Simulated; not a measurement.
# Mg2As2Ag2, PBE: a self-consistent calculation at fixed positions

Program: an electronic-structure code (development build), plane waves with its own PAW datasets. The cell is a known structure type with other elements put in, at an estimated volume. It was generated, and needn't be a real material.

## Input

Lengths are in Å, energies in eV and positions fractional. Keys for the starting density, mixing and convergence are left out.

```yaml
crystal:
  lattice:
    - [2.076311, 3.596275, 0.0]
    - [-2.076311, 3.596275, 0.0]
    - [0.0, 0.0, 7.454672]
  atoms:
    - { symbol: Mg, position: [0.0, 0.0, 0.0] }
    - { symbol: Mg, position: [0.0, 0.0, 0.5] }
    - { symbol: As, position: [0.3333, 0.3334, 0.25] }
    - { symbol: As, position: [0.6666, 0.6667, 0.75] }
    - { symbol: Ag, position: [0.3333, 0.3334, 0.75] }
    - { symbol: Ag, position: [0.6666, 0.6667, 0.25] }
kpoints:
  mp_grid: { grid: [5, 5, 3], shift: [0.0, 0.0, 0.0] }
magnetization:
  spin_polarized: false
scf:
  occupations: { method: fermi_dirac }
  lower_state_search: "off"
hamiltonian:
  pseudopotentials: { kind: paw }
  xc: pbe
basis:
  ecutwfc: 420
```

## Result

- Free energy: -28741.1194 eV per cell, -4790.1866 eV per atom (its zero depends on the PAW datasets)
- Energy extrapolated to zero smearing: -28741.0973 eV per cell
- Valence electrons: 88
- k-points at the start of the run: 18
- Spin: not polarised

Electrons near each atom are the smooth valence density's integral over a sphere (radii in Å: Mg 1.40, As 1.40, Ag 1.40). The spheres may overlap, only waves up to 11 Å⁻¹ are summed, and the values aren't ionic charges.

| Atom | Electrons |
|---|---|
| Mg 1 | 8.79 |
| Mg 2 | 8.79 |
| As 3 | 14.42 |
| As 4 | 14.42 |
| Ag 5 | 18.45 |
| Ag 6 | 18.45 |

Long-wave Fourier components of the smooth valence density, as the integral over the cell of the density times exp(-iG·r), in electrons:

| h k l | d, Å | Re | Im |
|---|---|---|---|
| 0 0 2 | 3.727 | -36.2 | 0.00 |
| 0 1 0 | 3.596 | -10.3 | 0.01 |
| 1 0 0 | 3.596 | -10.3 | -0.01 |
| 1 1 0 | 3.596 | -10.2 | 0.00 |
| 0 1 1 | 3.239 | 4.67 | 0.00 |
| 0 1 -1 | 3.239 | -4.67 | 0.00 |
| 1 0 1 | 3.239 | 4.67 | 0.00 |
| 1 0 -1 | 3.239 | -4.67 | 0.00 |
| 1 1 1 | 3.239 | -4.67 | 0.00 |
| 1 1 -1 | 3.239 | 4.67 | 0.00 |
| 0 1 2 | 2.588 | 33.3 | -0.01 |
| 0 1 -2 | 2.588 | 33.3 | -0.01 |
| 1 0 2 | 2.588 | 33.3 | 0.01 |
| 1 0 -2 | 2.588 | 33.3 | 0.01 |

This state isn't known to be the ground state.
